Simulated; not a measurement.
# Ir2Ga2, PBE0: a self-consistent calculation at fixed positions

Program: an electronic-structure code (development build), plane waves with its own PAW datasets. The cell is a known structure type with other elements put in, at an estimated volume. It was generated, and needn't be a real material.

## Input

Lengths are in Å, energies in eV and positions fractional. Keys for the starting density, mixing and convergence are left out.

```yaml
crystal:
  lattice:
    - [1.79682493, 3.11219046, 0.0]
    - [-1.79682493, 3.11219046, 0.0]
    - [0.0, 0.0, 4.86237104]
  atoms:
    - { symbol: Ir, position: [0.0, 0.0, 0.0], spin: 1.0 }
    - { symbol: Ir, position: [0.0, 0.0, 0.5], spin: -1.0 }
    - { symbol: Ga, position: [0.33333, 0.33334, 0.25] }
    - { symbol: Ga, position: [0.66666, 0.66667, 0.75] }
kpoints:
  mp_grid: { grid: [6, 6, 4], shift: [0, 0, 0] }
magnetization:
  spin_polarized: true
scf:
  occupations: { method: fermi_dirac, width: 0.1288 }
hamiltonian:
  pseudopotentials: { kind: paw }
  xc: pbe0
basis:
  ecutwfc: 420
```

## Result

- Free energy: -31434.1469 eV per cell, -7858.5367 eV per atom (its zero depends on the PAW datasets)
- Energy extrapolated to zero smearing: -31434.1318 eV per cell
- Valence electrons: 60
- k-points at the start of the run: 24
- Spin: collinear
- Total spin moment of the cell: about 0.7 μB

Electrons near each atom are the smooth valence density's integral over a sphere (radii in Å: Ir 1.40, Ga 1.40). The spheres may overlap, only waves up to 11 Å⁻¹ are summed, and the values aren't ionic charges. The spin moments are the program's own, from other spheres that don't overlap.

| Atom | Electrons | Spin moment, μB |
|---|---|---|
| Ir 1 | 16.80 | 0.35 |
| Ir 2 | 16.80 | 0.35 |
| Ga 3 | 13.11 | -0.01 |
| Ga 4 | 13.11 | -0.01 |

Long-wave Fourier components of the smooth valence density, as the integral over the cell of the density times exp(-iG·r), in electrons:

| h k l | d, Å | Re | Im |
|---|---|---|---|
| 0 1 0 | 3.112 | 11.4 | 0.00 |
| 1 0 0 | 3.112 | 11.4 | 0.00 |
| 1 1 0 | 3.112 | 11.4 | 0.00 |
| 0 1 1 | 2.621 | -14.5 | 0.00 |
| 0 1 -1 | 2.621 | 14.5 | 0.00 |
| 1 0 1 | 2.621 | -14.5 | 0.00 |
| 1 0 -1 | 2.621 | 14.5 | 0.00 |
| 1 1 1 | 2.621 | 14.5 | 0.00 |
| 1 1 -1 | 2.621 | -14.5 | 0.00 |
| 0 0 2 | 2.431 | -0.44 | 0.00 |
| 0 1 2 | 1.916 | 17.2 | 0.00 |
| 0 1 -2 | 1.916 | 17.2 | 0.00 |
| 1 0 2 | 1.916 | 17.2 | 0.00 |
| 1 0 -2 | 1.916 | 17.2 | 0.00 |

This state isn't known to be the ground state.
